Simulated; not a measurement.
# SnYbNi2, PBE: a self-consistent calculation at fixed positions

Program: an electronic-structure code (development build), plane waves with its own PAW datasets. The cell matches entry 1522917 of the Crystallography Open Database, at 0.980 times its volume per atom.

## Input

Lengths are in Å, energies in eV and positions fractional. Keys for the starting density, mixing and convergence are left out.

```yaml
crystal:
  lattice:
    - [0.0, 3.156541, 3.156541]
    - [3.156541, 0.0, 3.156541]
    - [3.156541, 3.156541, 0.0]
  atoms:
    - { symbol: Sn, position: [0.0, 0.0, 0.0] }
    - { symbol: Yb, position: [0.5, 0.5, 0.5] }
    - { symbol: Ni, position: [0.25, 0.25, 0.25] }
    - { symbol: Ni, position: [0.75, 0.75, 0.75] }
kpoints:
  mp_grid: { grid: [5, 5, 5], shift: [0.0, 0.0, 0.0] }
magnetization:
  spin_polarized: false
scf:
  occupations: { method: fermi_dirac }
  lower_state_search: "off"
hamiltonian:
  pseudopotentials: { kind: paw }
  xc: pbe
basis:
  ecutwfc: 420
```

## Result

- Free energy: -31499.9270 eV per cell, -7874.9817 eV per atom (its zero depends on the PAW datasets)
- Energy extrapolated to zero smearing: -31499.8212 eV per cell
- Valence electrons: 74
- k-points at the start of the run: 10
- Spin: not polarised

Electrons near each atom are the smooth valence density's integral over a sphere (radii in Å: Sn 1.40, Yb 1.40, Ni 1.38). The spheres may overlap, only waves up to 11 Å⁻¹ are summed, and the values aren't ionic charges.

| Atom | Electrons |
|---|---|
| Sn 1 | 12.49 |
| Yb 2 | 22.36 |
| Ni 3 | 17.77 |
| Ni 4 | 17.77 |

Long-wave Fourier components of the smooth valence density, as its integral over the cell times exp(-iG·r), in electrons:

| h k l | d, Å | Re | Im |
|---|---|---|---|
| 0 0 1 | 3.645 | -8.75 | 0.00 |
| 0 1 0 | 3.645 | -8.75 | 0.00 |
| 1 0 0 | 3.645 | -8.75 | 0.00 |
| 1 1 1 | 3.645 | -8.75 | 0.00 |
| 0 1 1 | 3.156 | -2.51 | 0.00 |
| 1 0 1 | 3.156 | -2.51 | 0.00 |
| 1 1 0 | 3.156 | -2.51 | 0.00 |
| 1 2 1 | 2.232 | 42.0 | 0.00 |
| 2 1 1 | 2.232 | 42.0 | 0.00 |
| 0 1 -1 | 2.232 | 42.0 | 0.00 |
| 1 0 -1 | 2.232 | 42.0 | 0.00 |
| 1 1 2 | 2.232 | 42.0 | 0.00 |
| 1 -1 0 | 2.232 | 42.0 | 0.00 |
| 0 1 2 | 1.903 | -6.35 | 0.00 |

This state isn't known to be the ground state.
